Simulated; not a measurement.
# Pb7Pt2, r2SCAN: a self-consistent calculation at fixed positions

Program: an electronic-structure code (development build), plane waves with its own PAW datasets. The cell is a crystal's, with a point defect. It was generated, and needn't be a real material.

## Input

Lengths are in Å, energies in eV and positions fractional. Keys for the starting density, mixing and convergence are left out.

```yaml
crystal:
  lattice:
    - [-6.45952, -0.067049, 6.773201]
    - [3.154858, -3.211068, 3.345223]
    - [3.224831, 3.283965, 3.348147]
  atoms:
    - { symbol: Pb, position: [0.999006, 0.960694, 0.509564] }
    - { symbol: Pb, position: [0.496373, 0.472462, 0.980442] }
    - { symbol: Pb, position: [0.265869, 0.736947, 0.262579] }
    - { symbol: Pb, position: [0.761907, 0.213123, 0.774627] }
    - { symbol: Pb, position: [0.260464, 0.266111, 0.750734] }
    - { symbol: Pb, position: [0.984381, 0.51615, 0.003435] }
    - { symbol: Pb, position: [0.483935, 0.034589, 0.522628] }
    - { symbol: Pt, position: [0.991647, 0.987559, 0.023125] }
    - { symbol: Pt, position: [0.520907, 0.479592, 0.501013] }
kpoints:
  mp_grid: { grid: [2, 4, 4], shift: [0.5, 0.0, 0.0] }
magnetization:
  spin_polarized: false
scf:
  occupations: { method: gaussian, width: 0.0334 }
  lower_state_search: "off"
hamiltonian:
  pseudopotentials: { kind: paw }
  xc: r2scan
basis:
  ecutwfc: 500
```

## Result

- Free energy: -108516.9862 eV per cell, -12057.4429 eV per atom (its zero depends on the PAW datasets)
- Energy extrapolated to zero smearing: -108516.9841 eV per cell
- Valence electrons: 134
- k-points at the start of the run: 16
- Spin: not polarised

Electrons near each atom are the smooth valence density's integral over a sphere (radii in Å: Pb 1.40, Pt 1.40). The spheres may overlap, only waves up to 11 Å⁻¹ are summed, and the values aren't ionic charges.

| Atom | Electrons |
|---|---|
| Pb 1 | 12.03 |
| Pb 2 | 12.06 |
| Pb 3 | 12.02 |
| Pb 4 | 12.04 |
| Pb 5 | 12.07 |
| Pb 6 | 12.03 |
| Pb 7 | 12.14 |
| Pt 8 | 17.08 |
| Pt 9 | 17.14 |

Long-wave Fourier components of the smooth valence density, as its integral over the cell times exp(-iG·r), in electrons:

| h k l | d, Å | Re | Im |
|---|---|---|---|
| 1 0 0 | 9.348 | -1.04 | -10.0 |
| 0 0 1 | 5.353 | 0.78 | 12.3 |
| 0 1 0 | 5.272 | 0.21 | -12.0 |
| 1 0 1 | 4.677 | 19.0 | -0.45 |
| 2 0 0 | 4.674 | 38.9 | 7.52 |
| 1 1 0 | 4.672 | 38.9 | 10.9 |
| 0 1 1 | 4.618 | 19.7 | 0.48 |
| 1 0 -1 | 4.615 | 38.5 | 6.37 |
| 1 -1 0 | 4.516 | 18.9 | -7.97 |
| 1 1 1 | 4.221 | -3.26 | -10.8 |
| 1 -1 -1 | 4.064 | 0.26 | -3.32 |
| 2 1 0 | 3.568 | 0.12 | 11.9 |
| 2 0 1 | 3.548 | -1.19 | -2.82 |
| 2 0 -1 | 3.494 | 0.31 | 12.5 |

This state isn't known to be the ground state.
